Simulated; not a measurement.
# GdPt2Sc3, PBE: a self-consistent calculation at fixed positions

Program: an electronic-structure code (development build), plane waves with its own PAW datasets. The cell is a known structure type with other elements put in, at an estimated volume. It was generated, and needn't be a real material.

## Input

Lengths are in Å, energies in eV and positions fractional. Keys for the starting density, mixing and convergence are left out.

```yaml
crystal:
  lattice:
    - [5.66177, 0.0, 0.0]
    - [-2.830885, 4.903241, 0.0]
    - [0.0, 0.0, 4.40361]
  atoms:
    - { symbol: Gd, position: [0.0, 0.0, 0.0] }
    - { symbol: Pt, position: [0.3333, 0.6667, 0.0] }
    - { symbol: Pt, position: [0.6666, 0.3333, 0.0] }
    - { symbol: Sc, position: [0.5, 0.0, 0.5] }
    - { symbol: Sc, position: [0.5, 0.5, 0.5] }
    - { symbol: Sc, position: [0.0, 0.5, 0.5] }
kpoints:
  mp_grid: { grid: [4, 4, 4], shift: [0.0, 0.0, 0.0] }
magnetization:
  spin_polarized: false
scf:
  occupations: { method: fermi_dirac }
  lower_state_search: "off"
hamiltonian:
  pseudopotentials: { kind: paw }
  xc: pbe
basis:
  ecutwfc: 420
```

## Result

- Free energy: -40782.5067 eV per cell, -6797.0844 eV per atom (its zero depends on the PAW datasets)
- Energy extrapolated to zero smearing: -40782.0115 eV per cell
- Valence electrons: 87
- k-points at the start of the run: 21
- Spin: not polarised

Electrons near each atom are the smooth valence density's integral over a sphere (radii in Å: Gd 1.40, Pt 1.40, Sc 1.40). The spheres may overlap, only waves up to 11 Å⁻¹ are summed, and the values aren't ionic charges.

| Atom | Electrons |
|---|---|
| Gd 1 | 15.79 |
| Pt 2 | 17.09 |
| Pt 3 | 17.09 |
| Sc 4 | 9.86 |
| Sc 5 | 9.86 |
| Sc 6 | 9.86 |

Long-wave Fourier components of the smooth valence density, as its integral over the cell times exp(-iG·r), in electrons:

| h k l | d, Å | Re | Im |
|---|---|---|---|
| 0 1 0 | 4.903 | -9.19 | 0.00 |
| 1 0 0 | 4.903 | -9.19 | 0.00 |
| 1 -1 0 | 4.903 | -9.19 | 0.00 |
| 0 0 1 | 4.404 | 17.2 | 0.00 |
| 0 1 1 | 3.276 | 6.37 | 0.00 |
| 0 1 -1 | 3.276 | 6.37 | 0.00 |
| 1 0 1 | 3.276 | 6.37 | 0.00 |
| 1 0 -1 | 3.276 | 6.37 | 0.00 |
| 1 -1 1 | 3.276 | 6.37 | 0.00 |
| 1 -1 -1 | 3.276 | 6.37 | 0.00 |
| 1 1 0 | 2.831 | 24.6 | 0.01 |
| 1 -2 0 | 2.831 | 24.6 | 0.01 |
| 2 -1 0 | 2.831 | 24.6 | 0.01 |
| 0 2 0 | 2.452 | 15.7 | 0.00 |

This state isn't known to be the ground state.
